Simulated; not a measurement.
# LaO2, a composed functional: a self-consistent calculation at fixed positions

Program: an electronic-structure code (development build), plane waves with its own PAW datasets. The cell is a known structure type with other elements put in, then strained and with its atoms displaced. It was generated, and needn't be a real material.

## Input

Lengths are in Å, energies in eV and positions fractional. Keys for the starting density, mixing and convergence are left out.

```yaml
crystal:
  lattice:
    - [-0.042181, 2.756776, 2.81289]
    - [2.758517, -0.006299, 2.777007]
    - [2.812814, 2.775191, -0.060596]
  atoms:
    - { symbol: La, position: [0.038258, 0.941654, 0.996548] }
    - { symbol: O, position: [0.313421, 0.165154, 0.292268] }
    - { symbol: O, position: [0.709329, 0.799576, 0.787039] }
kpoints:
  mp_grid: { grid: [6, 6, 6], shift: [0.5, 0.5, 0.0] }
magnetization:
  spin_polarized: false
scf:
  occupations: { method: gaussian, width: 0.0322 }
  lower_state_search: "off"
hamiltonian:
  pseudopotentials: { kind: paw }
  xc:
    exchange: { pbe: { weight: 1.0, kappa: 1.207, mu: 0.1145 } }
    correlation: { pbe: { weight: 1.0, beta: 0.0601 } }
basis:
  ecutwfc: 420
```

## Result

- Free energy: -7267.0323 eV per cell, -2422.3441 eV per atom (its zero depends on the PAW datasets)
- Energy extrapolated to zero smearing: -7267.0312 eV per cell
- Valence electrons: 23
- k-points at the start of the run: 108
- Spin: not polarised

Electrons near each atom are the smooth valence density's integral over a sphere (radii in Å: La 1.40, O 0.95). The spheres may overlap, only waves up to 11 Å⁻¹ are summed, and the values aren't ionic charges.

| Atom | Electrons |
|---|---|
| La 1 | 8.47 |
| O 2 | 5.57 |
| O 3 | 5.61 |

Long-wave Fourier components of the smooth valence density, as its integral over the cell times exp(-iG·r), in electrons:

| h k l | d, Å | Re | Im |
|---|---|---|---|
| 0 0 1 | 3.284 | 4.58 | 0.12 |
| 1 0 0 | 3.255 | 1.50 | -0.89 |
| 0 1 0 | 3.201 | 8.08 | 2.05 |
| 1 1 1 | 3.192 | 3.76 | 0.80 |
| 1 1 0 | 2.824 | -4.92 | 0.13 |
| 0 1 1 | 2.805 | -4.44 | 2.47 |
| 1 0 1 | 2.769 | -4.16 | 1.76 |
| 1 0 -1 | 2.025 | 7.13 | 0.65 |
| 0 1 -1 | 1.986 | 6.29 | 2.34 |
| 1 1 2 | 1.975 | 6.62 | -2.39 |
| 2 1 1 | 1.969 | 6.83 | -1.71 |
| 1 -1 0 | 1.967 | 5.28 | -1.53 |
| 1 2 1 | 1.957 | 6.14 | 0.14 |
| 1 1 -1 | 1.720 | 1.13 | 0.24 |

This state isn't known to be the ground state.
